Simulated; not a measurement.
# TiO2H, HSE06: a self-consistent calculation at fixed positions

Program: an electronic-structure code (development build), plane waves with its own PAW datasets. The cell is a known structure type with other elements put in, at an estimated volume. It was generated, and needn't be a real material.

## Input

Lengths are in Å, energies in eV and positions fractional. Keys for the starting density, mixing and convergence are left out.

```yaml
crystal:
  lattice:
    - [2.93745, 0.0, 0.0]
    - [-1.468725, 2.543908, 0.0]
    - [-1.468725, 0.847966, 4.516244]
  atoms:
    - { symbol: Ti, position: [0.0, 0.0, 0.0], spin: 1.0 }
    - { symbol: O, position: [0.4051, 0.5949, 0.2153] }
    - { symbol: O, position: [0.5949, 0.4051, 0.7847] }
    - { symbol: H, position: [0.5, 0.5, 0.5] }
kpoints:
  mp_grid: { grid: [7, 7, 4], shift: [0, 0, 0] }
magnetization:
  spin_polarized: true
scf:
  occupations: { method: gaussian, width: 0.0164 }
hamiltonian:
  pseudopotentials: { kind: paw }
  xc: hse06
basis:
  ecutwfc: 420
```

## Result

- Free energy: -3652.8004 eV per cell, -913.2001 eV per atom (its zero depends on the PAW datasets)
- Energy extrapolated to zero smearing: -3652.8004 eV per cell
- Valence electrons: 25
- k-points at the start of the run: 60
- Spin: collinear
- Total spin moment of the cell: about 1.0 μB

Electrons near each atom are the smooth valence density's integral over a sphere (radii in Å: Ti 1.40, O 0.95, H 0.66). The spheres may overlap, only waves up to 11 Å⁻¹ are summed, and the values aren't ionic charges. The spin moments are the program's own, from other spheres that don't overlap.

| Atom | Electrons | Spin moment, μB |
|---|---|---|
| Ti 1 | 12.25 | 0.66 |
| O 2 | 5.93 | 0.00 |
| O 3 | 5.93 | 0.00 |
| H 4 | 0.67 | 0.02 |

Long-wave Fourier components of the smooth valence density, as its integral over the cell times exp(-iG·r), in electrons:

| h k l | d, Å | Re | Im |
|---|---|---|---|
| 0 0 1 | 4.516 | 10.8 | 0.00 |
| 0 1 0 | 2.500 | -0.68 | 0.00 |
| 1 0 0 | 2.500 | -0.68 | 0.00 |
| 1 -1 -1 | 2.500 | -0.68 | 0.00 |
| 0 1 1 | 2.381 | 9.15 | 0.00 |
| 1 0 -1 | 2.381 | 9.15 | 0.00 |
| 1 -1 0 | 2.381 | 9.15 | 0.00 |
| 0 0 2 | 2.258 | -0.63 | 0.00 |
| 0 1 -1 | 2.034 | 0.63 | 0.00 |
| 1 0 1 | 2.034 | 0.63 | 0.00 |
| 1 -1 -2 | 2.034 | 0.63 | 0.00 |
| 0 1 2 | 1.855 | 9.53 | 0.00 |
| 1 -1 1 | 1.855 | 9.54 | 0.00 |
| 1 0 -2 | 1.855 | 9.53 | 0.00 |

This state isn't known to be the ground state. A hybrid can settle in a wrong state on a partly filled d or f shell, so these values are doubtful.
